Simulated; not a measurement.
# I7Au4, a composed functional: a self-consistent calculation at fixed positions

Program: an electronic-structure code (development build), plane waves with its own PAW datasets. The cell is a crystal's, with a point defect. It was generated, and needn't be a real material.

## Input

Lengths are in Å, energies in eV and positions fractional. Keys for the starting density, mixing and convergence are left out.

```yaml
crystal:
  lattice:
    - [6.770085, -0.096883, -0.039648]
    - [-0.124543, 8.712366, -0.028554]
    - [-1.662558, 0.001046, 6.926457]
  atoms:
    - { symbol: I, position: [0.013802, 0.081243, 0.263501] }
    - { symbol: I, position: [0.991783, 0.588084, 0.234629] }
    - { symbol: I, position: [0.97555, 0.916097, 0.735838] }
    - { symbol: I, position: [0.018621, 0.412482, 0.774469] }
    - { symbol: I, position: [0.466615, 0.834353, 0.236054] }
    - { symbol: I, position: [0.460354, 0.665406, 0.738486] }
    - { symbol: I, position: [0.533509, 0.176875, 0.759786] }
    - { symbol: Au, position: [0.237941, 0.628692, 0.997164] }
    - { symbol: Au, position: [0.762564, 0.121826, 0.504409] }
    - { symbol: Au, position: [0.758706, 0.368818, 0.010131] }
    - { symbol: Au, position: [0.222588, 0.870926, 0.491386] }
kpoints:
  mp_grid: { grid: [3, 2, 3], shift: [0.0, 0.5, 0.0] }
magnetization:
  spin_polarized: false
scf:
  occupations: { method: fermi_dirac }
  lower_state_search: "off"
hamiltonian:
  pseudopotentials: { kind: paw }
  xc: { exchange: { rpbe: 0.67, b88: 0.33 }, correlation: lda }
basis:
  ecutwfc: 420
```

## Result

- Free energy: -106170.3556 eV per cell, -9651.8505 eV per atom (its zero depends on the PAW datasets)
- Energy extrapolated to zero smearing: -106170.2189 eV per cell
- Valence electrons: 195
- k-points at the start of the run: 9
- Spin: not polarised

Electrons near each atom are the smooth valence density's integral over a sphere (radii in Å: I 1.40, Au 1.40). The spheres may overlap, only waves up to 11 Å⁻¹ are summed, and the values aren't ionic charges.

| Atom | Electrons |
|---|---|
| I 1 | 15.13 |
| I 2 | 15.14 |
| I 3 | 15.17 |
| I 4 | 15.16 |
| I 5 | 15.13 |
| I 6 | 15.12 |
| I 7 | 15.14 |
| Au 8 | 17.91 |
| Au 9 | 17.83 |
| Au 10 | 17.84 |
| Au 11 | 17.86 |

Long-wave Fourier components of the smooth valence density, as its integral over the cell times exp(-iG·r), in electrons:

| h k l | d, Å | Re | Im |
|---|---|---|---|
| 0 1 0 | 8.710 | 8.23 | 13.7 |
| 0 0 1 | 6.917 | 2.30 | 13.9 |
| 1 0 0 | 6.572 | 22.3 | -3.38 |
| 1 0 -1 | 5.461 | 1.48 | 13.9 |
| 0 1 -1 | 5.434 | -61.8 | 6.15 |
| 0 1 1 | 5.399 | -35.0 | -9.55 |
| 1 -1 0 | 5.322 | -55.4 | 13.7 |
| 1 1 0 | 5.173 | 46.2 | -5.64 |
| 1 -1 -1 | 4.667 | -11.6 | -5.90 |
| 1 1 -1 | 4.587 | 12.1 | -9.70 |
| 0 2 0 | 4.355 | 2.34 | -10.0 |
| 1 0 1 | 4.280 | -4.86 | -13.0 |
| 1 -1 1 | 3.877 | -9.91 | 5.53 |
| 1 1 1 | 3.807 | -28.0 | 6.23 |

This state isn't known to be the ground state.
